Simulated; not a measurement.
# C3OSiH10, r2SCAN: a self-consistent calculation at fixed positions

Program: an electronic-structure code (development build), plane waves with its own PAW datasets. The system is an isolated atom, molecule or cluster in a periodic box.

## Input

Lengths are in Å, energies in eV and positions fractional. Keys for the starting density, mixing and convergence are left out.

```yaml
crystal:
  lattice:
    - [10.904083, 0.0, 0.0]
    - [0.0, 12.867089, 0.0]
    - [0.0, 0.0, 10.990499]
  atoms:
    - { symbol: C, position: [0.565566921, 0.384116696, 0.482777441] }
    - { symbol: O, position: [0.465591145, 0.42037288, 0.459506618] }
    - { symbol: Si, position: [0.452316681, 0.562026039, 0.513204951] }
    - { symbol: C, position: [0.586515559, 0.638800351, 0.430482997] }
    - { symbol: C, position: [0.584552115, 0.352519158, 0.607340535] }
    - { symbol: H, position: [0.57481567, 0.309225517, 0.432127872] }
    - { symbol: H, position: [0.651262582, 0.439475343, 0.451514888] }
    - { symbol: H, position: [0.472751856, 0.569584009, 0.635613423] }
    - { symbol: H, position: [0.341450369, 0.600036594, 0.483633355] }
    - { symbol: H, position: [0.652185995, 0.615697111, 0.481584529] }
    - { symbol: H, position: [0.550020558, 0.710641361, 0.438147871] }
    - { symbol: H, position: [0.588124841, 0.596036333, 0.338765609] }
    - { symbol: H, position: [0.658549631, 0.289358639, 0.626236703] }
    - { symbol: H, position: [0.502754476, 0.329452691, 0.655131104] }
    - { symbol: H, position: [0.62296343, 0.423044319, 0.661234391] }
kpoints:
  mp_grid: { grid: [1, 1, 1], shift: [0.0, 0.0, 0.0] }
magnetization:
  spin_polarized: false
scf:
  occupations: { method: fixed }
  lower_state_search: "off"
hamiltonian:
  pseudopotentials: { kind: paw }
  xc: r2scan
basis:
  ecutwfc: 500
```

## Result

- Free energy: -2120.6790 eV per cell, -141.3786 eV per atom (its zero depends on the PAW datasets)
- Valence electrons: 32
- k-points at the start of the run: 1
- Spin: not polarised

Electrons near each atom are the smooth valence density's integral over a sphere (radii in Å: C 1.06, O 0.95, Si 1.40, H 0.66). The spheres may overlap, only waves up to 11 Å⁻¹ are summed, and the values aren't ionic charges.

| Atom | Electrons |
|---|---|
| C 1 | 5.51 |
| O 2 | 6.12 |
| Si 3 | 4.22 |
| C 4 | 4.63 |
| C 5 | 4.65 |
| H 6 | 0.88 |
| H 7 | 0.78 |
| H 8 | 0.81 |
| H 9 | 0.82 |
| H 10 | 1.06 |
| H 11 | 0.97 |
| H 12 | 0.79 |
| H 13 | 0.80 |
| H 14 | 0.90 |
| H 15 | 0.81 |

Long-wave Fourier components of the smooth valence density, as its integral over the cell times exp(-iG·r), in electrons:

| h k l | d, Å | Re | Im |
|---|---|---|---|
| 0 1 0 | 12.867 | -22.6 | -4.66 |
| 0 0 1 | 10.991 | -27.1 | 0.05 |
| 1 0 0 | 10.904 | -26.7 | 6.49 |
| 0 1 1 | 8.357 | 23.2 | 3.99 |
| 0 1 -1 | 8.357 | 15.5 | 3.22 |
| 1 1 0 | 8.319 | 21.0 | 0.83 |
| 1 -1 0 | 8.319 | 17.0 | -7.60 |
| 1 0 1 | 7.741 | 22.1 | -4.78 |
| 1 0 -1 | 7.741 | 23.1 | -5.03 |
| 1 1 1 | 6.633 | -20.4 | 1.25 |
| 1 1 -1 | 6.633 | -15.0 | -3.14 |
| 1 -1 1 | 6.633 | -11.8 | 2.94 |
| 1 -1 -1 | 6.633 | -17.9 | 8.82 |
| 0 2 0 | 6.434 | 3.63 | 5.62 |

This state isn't known to be the ground state.
